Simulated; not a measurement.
# K2PtCl6, r2SCAN: a self-consistent calculation at fixed positions

Program: an electronic-structure code (development build), plane waves with its own PAW datasets. The cell is strained, with displaced atoms. It was generated, and needn't be a real material.

## Input

Lengths are in Å, energies in eV and positions fractional. Keys for the starting density, mixing and convergence are left out.

```yaml
crystal:
  lattice:
    - [0.03629, 4.696388, 4.839288]
    - [4.911367, -0.115557, 4.991134]
    - [4.82242, 4.759288, -0.02661]
  atoms:
    - { symbol: K, position: [0.260764, 0.28796, 0.231785] }
    - { symbol: K, position: [0.767927, 0.733741, 0.731571] }
    - { symbol: Pt, position: [0.04095, 0.018196, 0.981057] }
    - { symbol: Cl, position: [0.746696, 0.258062, 0.236526] }
    - { symbol: Cl, position: [0.240484, 0.746469, 0.23788] }
    - { symbol: Cl, position: [0.230214, 0.769548, 0.729903] }
    - { symbol: Cl, position: [0.736402, 0.238992, 0.795066] }
    - { symbol: Cl, position: [0.224206, 0.259058, 0.782627] }
    - { symbol: Cl, position: [0.735888, 0.795208, 0.235381] }
kpoints:
  mp_grid: { grid: [3, 3, 3], shift: [0.0, 0.5, 0.0] }
magnetization:
  spin_polarized: false
scf:
  occupations: { method: fermi_dirac }
  lower_state_search: "off"
hamiltonian:
  pseudopotentials: { kind: paw }
  xc: r2scan
basis:
  ecutwfc: 500
```

## Result

- Free energy: -22134.3766 eV per cell, -2459.3752 eV per atom (its zero depends on the PAW datasets)
- Energy extrapolated to zero smearing: -22134.3759 eV per cell
- Valence electrons: 78
- k-points at the start of the run: 14
- Spin: not polarised

Electrons near each atom are the smooth valence density's integral over a sphere (radii in Å: K 1.40, Pt 1.40, Cl 1.28). The spheres may overlap, only waves up to 11 Å⁻¹ are summed, and the values aren't ionic charges.

| Atom | Electrons |
|---|---|
| K 1 | 7.81 |
| K 2 | 7.80 |
| Pt 3 | 17.19 |
| Cl 4 | 6.18 |
| Cl 5 | 6.32 |
| Cl 6 | 6.17 |
| Cl 7 | 6.23 |
| Cl 8 | 6.44 |
| Cl 9 | 6.17 |

Long-wave Fourier components of the smooth valence density, as the integral over the cell of the density times exp(-iG·r), in electrons:

| h k l | d, Å | Re | Im |
|---|---|---|---|
| 0 1 0 | 5.740 | 14.7 | -1.76 |
| 0 0 1 | 5.603 | 18.6 | 1.40 |
| 1 1 1 | 5.561 | 18.1 | -3.73 |
| 1 0 0 | 5.508 | 15.8 | -3.63 |
| 1 1 0 | 4.925 | 10.9 | -1.52 |
| 0 1 1 | 4.847 | 11.2 | -3.82 |
| 1 0 1 | 4.783 | 11.1 | 0.62 |
| 1 2 1 | 3.499 | 13.7 | -2.86 |
| 0 1 -1 | 3.496 | 14.6 | -6.75 |
| 1 -1 0 | 3.422 | 14.1 | -1.14 |
| 1 0 -1 | 3.412 | 13.6 | -6.52 |
| 1 1 2 | 3.387 | 14.8 | -2.98 |
| 2 1 1 | 3.370 | 12.8 | -6.88 |
| 1 2 0 | 3.012 | 11.4 | -5.20 |

This state isn't known to be the ground state.
